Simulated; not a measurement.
# CsF6Ce, r2SCAN +U: a self-consistent calculation at fixed positions

Program: an electronic-structure code (development build), plane waves with its own PAW datasets. The cell is a known structure type with other elements put in, at an estimated volume. It was generated, and needn't be a real material.

## Input

Lengths are in Å, energies in eV and positions fractional. Keys for the starting density, mixing and convergence are left out.

```yaml
crystal:
  lattice:
    - [5.58096111, 0.0, 0.0]
    - [-0.53491534, 5.55526611, 0.0]
    - [-0.53491534, -0.58889063, 5.52396627]
  atoms:
    - { symbol: Cs, position: [0.5, 0.5, 0.5] }
    - { symbol: F, position: [0.6789, 0.8036, 0.0813] }
    - { symbol: F, position: [0.0813, 0.6789, 0.8036] }
    - { symbol: F, position: [0.8036, 0.0813, 0.6789] }
    - { symbol: F, position: [0.3211, 0.1964, 0.9187] }
    - { symbol: F, position: [0.9187, 0.3211, 0.1964] }
    - { symbol: F, position: [0.1964, 0.9187, 0.3211] }
    - { symbol: Ce, position: [0.0, 0.0, 0.0] }
kpoints:
  mp_grid: { grid: [3, 3, 3], shift: [0.5, 0.5, 0.5] }
magnetization:
  spin_polarized: true
scf:
  occupations: { method: fermi_dirac, width: 0.0914 }
hamiltonian:
  pseudopotentials: { kind: paw }
  xc: r2scan
  hubbard:
    projectors: all-electron-ortho-atomic
    sites: [{ species: Ce, l: f, u_eff: 2.23 }]
basis:
  ecutwfc: 500
```

## Result

- Free energy: -17140.9413 eV per cell, -2142.6177 eV per atom (its zero depends on the PAW datasets)
- Energy extrapolated to zero smearing: -17140.8552 eV per cell
- Valence electrons: 63
- k-points at the start of the run: 6
- Spin: collinear
- Total spin moment of the cell: about 1.0 μB

Electrons near each atom are the smooth valence density's integral over a sphere (radii in Å: Cs 1.40, F 0.96, Ce 1.40). The spheres may overlap, only waves up to 11 Å⁻¹ are summed, and the values aren't ionic charges. The spin moments are the program's own, from other spheres that don't overlap.

| Atom | Electrons | Spin moment, μB |
|---|---|---|
| Cs 1 | 6.67 | 0.01 |
| F 2 | 6.67 | 0.15 |
| F 3 | 6.67 | 0.15 |
| F 4 | 6.67 | 0.15 |
| F 5 | 6.67 | 0.15 |
| F 6 | 6.67 | 0.15 |
| F 7 | 6.67 | 0.15 |
| Ce 8 | 9.56 | 0.04 |

Eigenvalues of the Hubbard occupation matrices (spin up; spin down):

- Ce 8 4f: 0.00 0.03 0.03 0.03 0.09 0.09 0.09; 0.00 0.04 0.04 0.04 0.08 0.10 0.10

Long-wave Fourier components of the smooth valence density, as its integral over the cell times exp(-iG·r), in electrons:

| h k l | d, Å | Re | Im |
|---|---|---|---|
| 0 0 1 | 5.524 | 12.4 | 0.00 |
| 0 1 0 | 5.524 | 12.4 | 0.00 |
| 1 0 0 | 5.524 | 12.4 | 0.00 |
| 1 -1 0 | 4.131 | 7.99 | 0.00 |
| 0 1 -1 | 4.131 | 7.99 | 0.00 |
| 1 0 -1 | 4.131 | 7.99 | 0.00 |
| 1 0 1 | 3.714 | 8.06 | 0.00 |
| 1 1 0 | 3.714 | 8.06 | 0.00 |
| 0 1 1 | 3.714 | 8.06 | 0.00 |
| 1 -1 1 | 3.308 | 6.43 | 0.00 |
| 1 -1 -1 | 3.308 | 6.43 | 0.00 |
| 1 1 -1 | 3.308 | 6.43 | 0.00 |
| 1 1 1 | 2.897 | -28.3 | 0.00 |
| 0 0 2 | 2.762 | -2.95 | 0.00 |

This state isn't known to be the ground state. An open f shell has many self-consistent states, and a run often ends in a higher one.
